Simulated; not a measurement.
# PdOs, r2SCAN: a self-consistent calculation at fixed positions

Program: an electronic-structure code (development build), plane waves with its own PAW datasets. The cell is a known structure type with other elements put in, at an estimated volume. It was generated, and needn't be a real material.

## Input

Lengths are in Å, energies in eV and positions fractional. Keys for the starting density, mixing and convergence are left out.

```yaml
crystal:
  lattice:
    - [3.104553, 0.0, 0.0]
    - [0.0, 3.104553, 0.0]
    - [0.0, 0.0, 3.104553]
  atoms:
    - { symbol: Pd, position: [0.5, 0.5, 0.5] }
    - { symbol: Os, position: [0.0, 0.0, 0.0] }
kpoints:
  mp_grid: { grid: [6, 6, 6], shift: [0.0, 0.0, 0.0] }
magnetization:
  spin_polarized: false
scf:
  occupations: { method: methfessel_paxton, width: 0.043 }
  lower_state_search: "off"
hamiltonian:
  pseudopotentials: { kind: paw }
  xc: r2scan
basis:
  ecutwfc: 500
```

## Result

- Free energy: -18381.8458 eV per cell, -9190.9229 eV per atom (its zero depends on the PAW datasets)
- Energy extrapolated to zero smearing: -18381.8456 eV per cell
- Valence electrons: 34
- k-points at the start of the run: 20
- Spin: not polarised

Electrons near each atom are the smooth valence density's integral over a sphere (radii in Å: Pd 1.40, Os 1.40). The spheres may overlap, only waves up to 11 Å⁻¹ are summed, and the values aren't ionic charges.

| Atom | Electrons |
|---|---|
| Pd 1 | 17.61 |
| Os 2 | 14.73 |

Long-wave Fourier components of the smooth valence density, as its integral over the cell times exp(-iG·r), in electrons:

| h k l | d, Å | Re | Im |
|---|---|---|---|
| 0 0 1 | 3.105 | -2.59 | 0.00 |
| 0 1 0 | 3.105 | -2.59 | 0.00 |
| 1 0 0 | 3.105 | -2.59 | 0.00 |
| 0 1 1 | 2.195 | 14.4 | 0.00 |
| 0 1 -1 | 2.195 | 14.4 | 0.00 |
| 1 0 1 | 2.195 | 14.4 | 0.00 |
| 1 0 -1 | 2.195 | 14.4 | 0.00 |
| 1 1 0 | 2.195 | 14.4 | 0.00 |
| 1 -1 0 | 2.195 | 14.4 | 0.00 |
| 1 1 1 | 1.792 | -2.07 | 0.00 |
| 1 1 -1 | 1.792 | -2.07 | 0.00 |
| 1 -1 1 | 1.792 | -2.07 | 0.00 |
| 1 -1 -1 | 1.792 | -2.07 | 0.00 |
| 0 0 2 | 1.552 | 7.50 | 0.00 |

This state isn't known to be the ground state.
